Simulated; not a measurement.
# BiEr, PBE +U: a self-consistent calculation at fixed positions

Program: an electronic-structure code (development build), plane waves with its own PAW datasets. The cell is strained, with displaced atoms. It was generated, and needn't be a real material.

## Input

Lengths are in Å, energies in eV and positions fractional. Keys for the starting density, mixing and convergence are left out.

```yaml
crystal:
  lattice:
    - [-0.023335, 3.056128, 2.994787]
    - [3.016072, -0.032182, 3.003634]
    - [2.992634, 3.041537, -0.008744]
  atoms:
    - { symbol: Bi, position: [0.982346, 0.017636, 0.951349] }
    - { symbol: Er, position: [0.39592, 0.527409, 0.541509], spin: 3.0 }
kpoints:
  mp_grid: { grid: [5, 5, 5], shift: [0.5, 0.5, 0.0] }
magnetization:
  spin_polarized: true
scf:
  occupations: { method: fermi_dirac }
  lower_state_search: full
hamiltonian:
  pseudopotentials: { kind: paw }
  xc: pbe
  hubbard:
    projectors: all-electron-ortho-atomic
    sites: [{ species: Er, l: f, u: 6.96, j: 0.55 }]
basis:
  ecutwfc: 420
```

## Result

- Free energy: -24484.7414 eV per cell, -12242.3707 eV per atom (its zero depends on the PAW datasets)
- Energy extrapolated to zero smearing: -24484.7394 eV per cell
- Valence electrons: 37
- k-points at the start of the run: 63
- Spin: collinear
- Total spin moment of the cell: about 3.0 μB

Electrons near each atom are the smooth valence density's integral over a sphere (radii in Å: Bi 1.40, Er 1.40). The spheres may overlap, only waves up to 11 Å⁻¹ are summed, and the values aren't ionic charges. The spin moments are the program's own, from other spheres that don't overlap.

| Atom | Electrons | Spin moment, μB |
|---|---|---|
| Bi 1 | 13.22 | -0.02 |
| Er 2 | 19.92 | 3.00 |

Eigenvalues of the Hubbard occupation matrices (spin up; spin down):

- Er 2 4f: 1.00 1.00 1.00 1.00 1.00 1.00 1.00; 0.00 0.01 0.01 1.00 1.00 1.00 1.00

Long-wave Fourier components of the smooth valence density, as its integral over the cell times exp(-iG·r), in electrons:

| h k l | d, Å | Re | Im |
|---|---|---|---|
| 0 1 0 | 3.521 | -6.27 | 1.67 |
| 1 0 0 | 3.507 | -3.25 | -8.56 |
| 0 0 1 | 3.485 | -6.34 | 6.84 |
| 1 1 1 | 3.472 | -6.49 | -0.66 |
| 1 0 1 | 3.065 | 20.9 | 8.86 |
| 0 1 1 | 3.016 | 20.8 | -4.46 |
| 1 1 0 | 3.003 | 20.6 | 6.62 |
| 1 -1 0 | 2.166 | 12.3 | 9.17 |
| 0 1 -1 | 2.151 | 15.4 | -1.02 |
| 2 1 1 | 2.139 | 11.4 | 10.3 |
| 1 1 2 | 2.133 | 14.8 | 2.35 |
| 1 0 -1 | 2.128 | 11.3 | 7.62 |
| 1 2 1 | 2.128 | 15.5 | 1.45 |
| 1 -1 1 | 1.853 | -4.61 | -3.10 |

This state isn't known to be the ground state. An open f shell has many self-consistent states, and a run often ends in a higher one.
